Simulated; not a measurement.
# InGe, PBE: a self-consistent calculation at fixed positions

Program: an electronic-structure code (development build), plane waves with its own PAW datasets. The system is an isolated atom, molecule or cluster in a periodic box.

## Input

Lengths are in Å, energies in eV and positions fractional. Keys for the starting density, mixing and convergence are left out.

```yaml
crystal:
  lattice:
    - [9.067142, 0.0, 0.0]
    - [0.0, 9.131349, 0.0]
    - [0.0, 0.0, 8.832625]
  atoms:
    - { symbol: In, position: [0.237449, 0.499639, 0.124777] }
    - { symbol: Ge, position: [0.450472, 0.390906, 0.894809] }
kpoints:
  mp_grid: { grid: [1, 1, 1], shift: [0.0, 0.0, 0.0] }
magnetization:
  spin_polarized: false
scf:
  occupations: { method: fermi_dirac }
  lower_state_search: "off"
hamiltonian:
  pseudopotentials: { kind: paw }
  xc: pbe
basis:
  ecutwfc: 420
```

## Result

- Free energy: -9888.4504 eV per cell, -4944.2252 eV per atom (its zero depends on the PAW datasets)
- Energy extrapolated to zero smearing: -9888.2617 eV per cell
- Valence electrons: 27
- k-points at the start of the run: 1
- Spin: not polarised

Electrons near each atom are the smooth valence density's integral over a sphere (radii in Å: In 1.40, Ge 1.40). The spheres may overlap, only waves up to 11 Å⁻¹ are summed, and the values aren't ionic charges.

| Atom | Electrons |
|---|---|
| In 1 | 11.26 |
| Ge 2 | 12.41 |

Long-wave Fourier components of the smooth valence density, as its integral over the cell times exp(-iG·r), in electrons:

| h k l | d, Å | Re | Im |
|---|---|---|---|
| 0 1 0 | 9.131 | -22.3 | -8.47 |
| 1 0 0 | 9.067 | -11.7 | -16.0 |
| 0 0 1 | 8.833 | 18.9 | -0.26 |
| 1 1 0 | 6.434 | 5.97 | 21.8 |
| 1 -1 0 | 6.434 | 10.9 | 6.50 |
| 0 1 1 | 6.349 | -10.7 | -4.45 |
| 0 1 -1 | 6.349 | -20.5 | -8.23 |
| 1 0 1 | 6.327 | -14.4 | -19.0 |
| 1 0 -1 | 6.327 | -3.42 | -2.85 |
| 1 1 1 | 5.200 | 5.76 | 20.1 |
| 1 1 -1 | 5.200 | 3.39 | 10.7 |
| 1 -1 1 | 5.200 | 18.4 | 11.4 |
| 1 -1 -1 | 5.200 | -1.70 | -3.56 |
| 0 2 0 | 4.566 | 12.3 | 11.4 |

This state isn't known to be the ground state.
